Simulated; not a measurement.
# Ag4Sc, a composed functional: a self-consistent calculation at fixed positions

Program: an electronic-structure code (development build), plane waves with its own PAW datasets. The cell matches entry 2105374 of the Crystallography Open Database, at 1.008 times its volume per atom.

## Input

Lengths are in Å, energies in eV and positions fractional. Keys for the starting density, mixing and convergence are left out.

```yaml
crystal:
  lattice:
    - [0.0, 0.0, 4.078771]
    - [3.295217, -3.295217, 2.039385]
    - [3.295217, 3.295217, -2.039385]
  atoms:
    - { symbol: Ag, position: [0.4, 0.8, 0.6] }
    - { symbol: Ag, position: [0.2, 0.4, 0.8] }
    - { symbol: Ag, position: [0.6, 0.2, 0.4] }
    - { symbol: Ag, position: [0.8, 0.6, 0.2] }
    - { symbol: Sc, position: [0.0, 0.0, 0.0] }
kpoints:
  mp_grid: { grid: [3, 2, 2], shift: [0, 0, 0] }
magnetization:
  spin_polarized: false
scf:
  occupations: { method: fermi_dirac }
hamiltonian:
  pseudopotentials: { kind: paw }
  xc:
    exchange: pbe
    correlation: pbe
    exx: { coeff: 0.168, omega: 0.195 }
basis:
  ecutwfc: 420
```

## Result

The hybrid ran on the mesh above. Its free energy and density were then corrected to a 5×4×4 mesh, by adding the change that a PBE run showed between the two meshes.

- Free energy: -32507.8757 eV per cell, -6501.5751 eV per atom (its zero depends on the PAW datasets)
- Valence electrons: 87
- k-points at the start of the run: 8
- Spin: not polarised

Electrons near each atom are the smooth valence density's integral over a sphere (radii in Å: Ag 1.40, Sc 1.40). The spheres may overlap, only waves up to 11 Å⁻¹ are summed, and the values aren't ionic charges.

| Atom | Electrons |
|---|---|
| Ag 1 | 18.16 |
| Ag 2 | 18.16 |
| Ag 3 | 18.16 |
| Ag 4 | 18.16 |
| Sc 5 | 9.44 |

Long-wave Fourier components of the smooth valence density, as its integral over the cell times exp(-iG·r), in electrons:

| h k l | d, Å | Re | Im |
|---|---|---|---|
| 0 1 0 | 4.660 | -7.51 | 0.00 |
| 0 0 1 | 4.660 | -7.52 | 0.00 |
| 1 0 0 | 3.468 | -6.95 | 0.00 |
| 1 1 0 | 3.468 | -6.94 | 0.00 |
| 1 0 -1 | 3.468 | -6.95 | 0.00 |
| 1 1 -1 | 3.468 | -6.95 | 0.00 |
| 0 1 1 | 3.295 | -6.80 | 0.00 |
| 0 1 -1 | 3.295 | -6.80 | 0.00 |
| 1 2 0 | 2.389 | 46.3 | 0.00 |
| 1 0 1 | 2.389 | 46.3 | 0.00 |
| 1 1 1 | 2.389 | -5.28 | 0.00 |
| 1 2 -1 | 2.389 | -5.27 | 0.00 |
| 1 -1 0 | 2.389 | -5.27 | 0.00 |
| 1 -1 -1 | 2.389 | 46.3 | 0.00 |

This state isn't known to be the ground state.
